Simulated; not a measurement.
# Br4Bi2Ag2K2, PBE: a self-consistent calculation at fixed positions

Program: an electronic-structure code (development build), plane waves with its own PAW datasets. The cell is a known structure type with other elements put in, at an estimated volume. It was generated, and needn't be a real material.

## Input

Lengths are in Å, energies in eV and positions fractional. Keys for the starting density, mixing and convergence are left out.

```yaml
crystal:
  lattice:
    - [4.287365, 0.0, 0.0]
    - [2.143682, -7.402209, 0.0]
    - [0.0, 0.0, -9.526998]
  atoms:
    - { symbol: Br, position: [0.34378, 0.31244, 0.43785] }
    - { symbol: Br, position: [0.65622, 0.68756, 0.93785] }
    - { symbol: Br, position: [0.65622, 0.68756, 0.56215] }
    - { symbol: Br, position: [0.34378, 0.31244, 0.06215] }
    - { symbol: Bi, position: [0.29152, 0.41696, 0.75] }
    - { symbol: Bi, position: [0.70848, 0.58304, 0.25] }
    - { symbol: Ag, position: [0.0, 0.0, 0.5] }
    - { symbol: Ag, position: [0.0, 0.0, 0.0] }
    - { symbol: K, position: [0.91903, 0.16194, 0.75] }
    - { symbol: K, position: [0.08097, 0.83806, 0.25] }
kpoints:
  mp_grid: { grid: [5, 3, 2], shift: [0.0, 0.5, 0.0] }
magnetization:
  spin_polarized: false
scf:
  occupations: { method: fermi_dirac }
  lower_state_search: "off"
hamiltonian:
  pseudopotentials: { kind: paw }
  xc: pbe
basis:
  ecutwfc: 420
```

## Result

- Free energy: -54179.5693 eV per cell, -5417.9569 eV per atom (its zero depends on the PAW datasets)
- Energy extrapolated to zero smearing: -54179.4621 eV per cell
- Valence electrons: 114
- k-points at the start of the run: 16
- Spin: not polarised

Electrons near each atom are the smooth valence density's integral over a sphere (radii in Å: Br 1.40, Bi 1.40, Ag 1.40, K 1.40). The spheres may overlap, only waves up to 11 Å⁻¹ are summed, and the values aren't ionic charges.

| Atom | Electrons |
|---|---|
| Br 1 | 5.96 |
| Br 2 | 5.96 |
| Br 3 | 5.96 |
| Br 4 | 5.96 |
| Bi 5 | 12.76 |
| Bi 6 | 12.76 |
| Ag 7 | 17.89 |
| Ag 8 | 17.89 |
| K 9 | 8.08 |
| K 10 | 8.08 |

Long-wave Fourier components of the smooth valence density, as its integral over the cell times exp(-iG·r), in electrons:

| h k l | d, Å | Re | Im |
|---|---|---|---|
| 0 1 0 | 7.402 | 11.2 | 0.00 |
| 0 1 1 | 5.845 | 17.0 | 0.00 |
| 0 1 -1 | 5.845 | -17.0 | 0.00 |
| 0 0 2 | 4.763 | 9.80 | 0.00 |
| 1 0 0 | 4.118 | 26.0 | 0.00 |
| 1 1 0 | 4.118 | 26.0 | 0.00 |
| 0 1 2 | 4.006 | 36.4 | 0.00 |
| 0 1 -2 | 4.006 | 36.4 | 0.00 |
| 1 0 1 | 3.780 | 7.80 | 0.00 |
| 1 0 -1 | 3.780 | -7.80 | 0.00 |
| 1 1 1 | 3.780 | -7.80 | 0.00 |
| 1 1 -1 | 3.780 | 7.80 | 0.00 |
| 0 2 0 | 3.701 | 21.7 | 0.00 |
| 0 2 1 | 3.450 | -1.64 | 0.00 |

This state isn't known to be the ground state.
